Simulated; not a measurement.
# RbBH4, PBE: a self-consistent calculation at fixed positions

Program: an electronic-structure code (development build), plane waves with its own PAW datasets. The cell is strained, with displaced atoms. It was generated, and needn't be a real material.

## Input

Lengths are in Å, energies in eV and positions fractional. Keys for the starting density, mixing and convergence are left out.

```yaml
crystal:
  lattice:
    - [2.635825, 2.621252, 0.00157]
    - [2.607605, -2.591747, 0.008]
    - [-0.00697, 0.004896, -3.863564]
  atoms:
    - { symbol: Rb, position: [0.991634, 0.985473, 0.004876] }
    - { symbol: B, position: [0.506005, 0.493593, 0.498334] }
    - { symbol: H, position: [0.508728, 0.259808, 0.666181] }
    - { symbol: H, position: [0.499873, 0.743336, 0.670244] }
    - { symbol: H, position: [0.258955, 0.495848, 0.324753] }
    - { symbol: H, position: [0.750417, 0.49387, 0.329059] }
kpoints:
  mp_grid: { grid: [5, 5, 5], shift: [0.5, 0.5, 0.5] }
magnetization:
  spin_polarized: false
scf:
  occupations: { method: fermi_dirac }
  lower_state_search: "off"
hamiltonian:
  pseudopotentials: { kind: paw }
  xc: pbe
basis:
  ecutwfc: 420
```

## Result

- Free energy: -3487.3623 eV per cell, -581.2271 eV per atom (its zero depends on the PAW datasets)
- Energy extrapolated to zero smearing: -3487.3623 eV per cell
- Valence electrons: 16
- k-points at the start of the run: 63
- Spin: not polarised

Electrons near each atom are the smooth valence density's integral over a sphere (radii in Å: Rb 1.40, B 1.15, H 0.66). The spheres may overlap, only waves up to 11 Å⁻¹ are summed, and the values aren't ionic charges.

| Atom | Electrons |
|---|---|
| Rb 1 | 7.55 |
| B 2 | 4.13 |
| H 3 | 0.91 |
| H 4 | 0.87 |
| H 5 | 0.86 |
| H 6 | 0.88 |

Long-wave Fourier components of the smooth valence density, as its integral over the cell times exp(-iG·r), in electrons:

| h k l | d, Å | Re | Im |
|---|---|---|---|
| 0 0 1 | 3.864 | 1.80 | -0.21 |
| 1 0 0 | 3.717 | 1.59 | 0.40 |
| 0 1 0 | 3.676 | 1.52 | 0.34 |
| 1 0 -1 | 2.680 | 5.52 | 1.34 |
| 1 0 1 | 2.678 | 5.44 | -1.14 |
| 0 1 -1 | 2.669 | 5.45 | -0.63 |
| 0 1 1 | 2.658 | 5.34 | 1.44 |
| 1 1 0 | 2.622 | 4.80 | 0.49 |
| 1 -1 0 | 2.606 | 4.70 | -0.24 |
| 1 1 -1 | 2.173 | 1.51 | 0.37 |
| 1 1 1 | 2.166 | 1.54 | 0.30 |
| 1 -1 1 | 2.163 | 1.57 | -0.07 |
| 1 -1 -1 | 2.158 | 1.57 | 0.08 |
| 0 0 2 | 1.932 | 1.18 | -0.13 |

This state isn't known to be the ground state.
